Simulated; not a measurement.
# Ir3Nb, r2SCAN: a self-consistent calculation at fixed positions

Program: an electronic-structure code (development build), plane waves with its own PAW datasets. The cell is a known structure type with other elements put in, at an estimated volume. It was generated, and needn't be a real material.

## Input

Lengths are in Å, energies in eV and positions fractional. Keys for the starting density, mixing and convergence are left out.

```yaml
crystal:
  lattice:
    - [0.0, 3.887799, 0.0]
    - [3.887799, 0.0, 0.0]
    - [1.9439, 1.9439, -3.964677]
  atoms:
    - { symbol: Ir, position: [0.75, 0.25, 0.5] }
    - { symbol: Ir, position: [0.25, 0.75, 0.5] }
    - { symbol: Ir, position: [0.5, 0.5, 0.0] }
    - { symbol: Nb, position: [0.0, 0.0, 0.0] }
kpoints:
  mp_grid: { grid: [5, 5, 5], shift: [0.0, 0.0, 0.5] }
magnetization:
  spin_polarized: false
scf:
  occupations: { method: fermi_dirac }
  lower_state_search: "off"
hamiltonian:
  pseudopotentials: { kind: paw }
  xc: r2scan
basis:
  ecutwfc: 500
```

## Result

- Free energy: -40411.9215 eV per cell, -10102.9804 eV per atom (its zero depends on the PAW datasets)
- Energy extrapolated to zero smearing: -40411.8813 eV per cell
- Valence electrons: 64
- k-points at the start of the run: 18
- Spin: not polarised

Electrons near each atom are the smooth valence density's integral over a sphere (radii in Å: Ir 1.40, Nb 1.40). The spheres may overlap, only waves up to 11 Å⁻¹ are summed, and the values aren't ionic charges.

| Atom | Electrons |
|---|---|
| Ir 1 | 16.20 |
| Ir 2 | 16.20 |
| Ir 3 | 16.17 |
| Nb 4 | 11.53 |

Long-wave Fourier components of the smooth valence density, as the integral over the cell of the density times exp(-iG·r), in electrons:

| h k l | d, Å | Re | Im |
|---|---|---|---|
| 0 0 1 | 3.965 | -3.71 | 0.00 |
| 0 1 0 | 3.491 | -3.47 | 0.00 |
| 1 0 0 | 3.491 | -3.47 | 0.00 |
| 0 1 1 | 3.491 | -3.47 | 0.00 |
| 1 0 1 | 3.491 | -3.47 | 0.00 |
| 1 1 1 | 2.749 | -3.00 | 0.00 |
| 1 -1 0 | 2.749 | -3.00 | 0.00 |
| 1 1 0 | 2.259 | 25.4 | 0.00 |
| 1 -1 1 | 2.259 | 25.4 | 0.00 |
| 1 -1 -1 | 2.259 | 25.4 | 0.00 |
| 1 1 2 | 2.259 | 25.4 | 0.00 |
| 0 1 2 | 2.186 | -2.35 | 0.00 |
| 0 1 -1 | 2.186 | -2.35 | 0.00 |
| 1 0 2 | 2.186 | -2.35 | 0.00 |

This state isn't known to be the ground state.
